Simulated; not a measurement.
# SbTa, r2SCAN: a self-consistent calculation at fixed positions

Program: an electronic-structure code (development build), plane waves with its own PAW datasets. The cell is a known structure type with other elements put in, at an estimated volume, with no exact symmetry. It was generated, and needn't be a real material.

## Input

Lengths are in Å, energies in eV and positions fractional. Keys for the starting density, mixing and convergence are left out.

```yaml
crystal:
  lattice:
    - [3.58864711, -0.07994141, -0.11678305]
    - [-0.07994141, 3.68788389, -0.10024057]
    - [-0.11678305, -0.10024057, 3.52906019]
  atoms:
    - { symbol: Sb, position: [0.993143, 0.99948, 0.990336] }
    - { symbol: Ta, position: [0.497318, 0.496641, 0.541809] }
kpoints:
  mp_grid: { grid: [5, 5, 5], shift: [0.0, 0.5, 0.0] }
magnetization:
  spin_polarized: false
scf:
  occupations: { method: fermi_dirac }
  lower_state_search: "off"
hamiltonian:
  pseudopotentials: { kind: paw }
  xc: r2scan
basis:
  ecutwfc: 500
```

## Result

- Free energy: -16442.5093 eV per cell, -8221.2547 eV per atom (its zero depends on the PAW datasets)
- Energy extrapolated to zero smearing: -16442.4858 eV per cell
- Valence electrons: 28
- k-points at the start of the run: 63
- Spin: not polarised

Electrons near each atom are the smooth valence density's integral over a sphere (radii in Å: Sb 1.40, Ta 1.40). The spheres may overlap, only waves up to 11 Å⁻¹ are summed, and the values aren't ionic charges.

| Atom | Electrons |
|---|---|
| Sb 1 | 13.18 |
| Ta 2 | 10.85 |

Long-wave Fourier components of the smooth valence density, as its integral over the cell times exp(-iG·r), in electrons:

| h k l | d, Å | Re | Im |
|---|---|---|---|
| 0 1 0 | 3.680 | 2.33 | -0.14 |
| 1 0 0 | 3.580 | 2.33 | 0.31 |
| 0 0 1 | 3.519 | 2.60 | 2.65 |
| 1 -1 0 | 2.628 | 13.3 | 0.29 |
| 0 1 -1 | 2.620 | 13.0 | 1.09 |
| 1 0 -1 | 2.599 | 13.0 | 1.36 |
| 1 1 0 | 2.508 | 12.5 | 0.52 |
| 0 1 1 | 2.473 | 12.2 | -0.72 |
| 1 0 1 | 2.429 | 11.9 | -0.42 |
| 1 1 -1 | 2.132 | 2.60 | -1.22 |
| 1 -1 -1 | 2.114 | 2.55 | -1.10 |
| 1 -1 1 | 2.098 | 2.52 | 1.60 |
| 1 1 1 | 1.964 | 2.47 | 1.31 |
| 0 2 0 | 1.840 | 8.20 | 0.17 |

This state isn't known to be the ground state.
